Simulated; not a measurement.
# IrCu3N, r2SCAN +U: a self-consistent calculation at fixed positions

Program: an electronic-structure code (development build), plane waves with its own PAW datasets. The cell is a known structure type with other elements put in, at an estimated volume. It was generated, and needn't be a real material.

## Input

Lengths are in Å, energies in eV and positions fractional. Keys for the starting density, mixing and convergence are left out.

```yaml
crystal:
  lattice:
    - [3.918421, 0.0, 0.0]
    - [0.0, 3.918421, 0.0]
    - [0.0, 0.0, 3.918421]
  atoms:
    - { symbol: Ir, position: [0.0, 0.0, 0.0], spin: 1.0 }
    - { symbol: Cu, position: [0.0, 0.5, 0.5], spin: 1.0 }
    - { symbol: Cu, position: [0.5, 0.0, 0.5], spin: 1.0 }
    - { symbol: Cu, position: [0.5, 0.5, 0.0], spin: 1.0 }
    - { symbol: "N", position: [0.5, 0.5, 0.5] }
kpoints:
  mp_grid: { grid: [5, 5, 5], shift: [0.0, 0.0, 0.0] }
magnetization:
  spin_polarized: true
scf:
  occupations: { method: cold, width: 0.0368 }
hamiltonian:
  pseudopotentials: { kind: paw }
  xc: r2scan
  hubbard:
    projectors: all-electron-ortho-atomic
    sites:
      - { species: Cu, l: d, u_eff: 4.22 }
      - { species: Ir, l: d, u_eff: 2.54 }
    double_counting: amf
basis:
  ecutwfc: 500
```

## Result

- Free energy: -32225.2253 eV per cell, -6445.0451 eV per atom (its zero depends on the PAW datasets)
- Energy extrapolated to zero smearing: -32225.2254 eV per cell
- Valence electrons: 79
- k-points at the start of the run: 63 (the crystal's symmetry wasn't imposed)
- Spin: collinear
- Total spin moment of the cell: about 0.9 μB

Electrons near each atom are the smooth valence density's integral over a sphere (radii in Å: Ir 1.40, Cu 1.40, N 1.02). The spheres may overlap, only waves up to 11 Å⁻¹ are summed, and the values aren't ionic charges. The spin moments are the program's own, from other spheres that don't overlap.

| Atom | Electrons | Spin moment, μB |
|---|---|---|
| Ir 1 | 15.77 | 0.75 |
| Cu 2 | 18.96 | 0.03 |
| Cu 3 | 18.93 | 0.04 |
| Cu 4 | 18.96 | 0.03 |
| N 5 | 4.99 | 0.00 |

Long-wave Fourier components of the smooth valence density, as its integral over the cell times exp(-iG·r), in electrons:

| h k l | d, Å | Re | Im |
|---|---|---|---|
| 0 0 1 | 3.918 | -7.67 | 0.00 |
| 0 1 0 | 3.918 | -7.62 | 0.00 |
| 1 0 0 | 3.918 | -7.67 | 0.00 |
| 0 1 1 | 2.771 | -1.66 | 0.00 |
| 0 1 -1 | 2.771 | -1.66 | 0.00 |
| 1 0 1 | 2.771 | -1.74 | 0.00 |
| 1 0 -1 | 2.771 | -1.74 | 0.00 |
| 1 1 0 | 2.771 | -1.66 | 0.00 |
| 1 -1 0 | 2.771 | -1.66 | 0.00 |
| 1 1 1 | 2.262 | 41.8 | 0.00 |
| 1 1 -1 | 2.262 | 41.8 | 0.00 |
| 1 -1 1 | 2.262 | 41.8 | 0.00 |
| 1 -1 -1 | 2.262 | 41.8 | 0.00 |
| 0 0 2 | 1.959 | 41.0 | 0.00 |

This state isn't known to be the ground state.
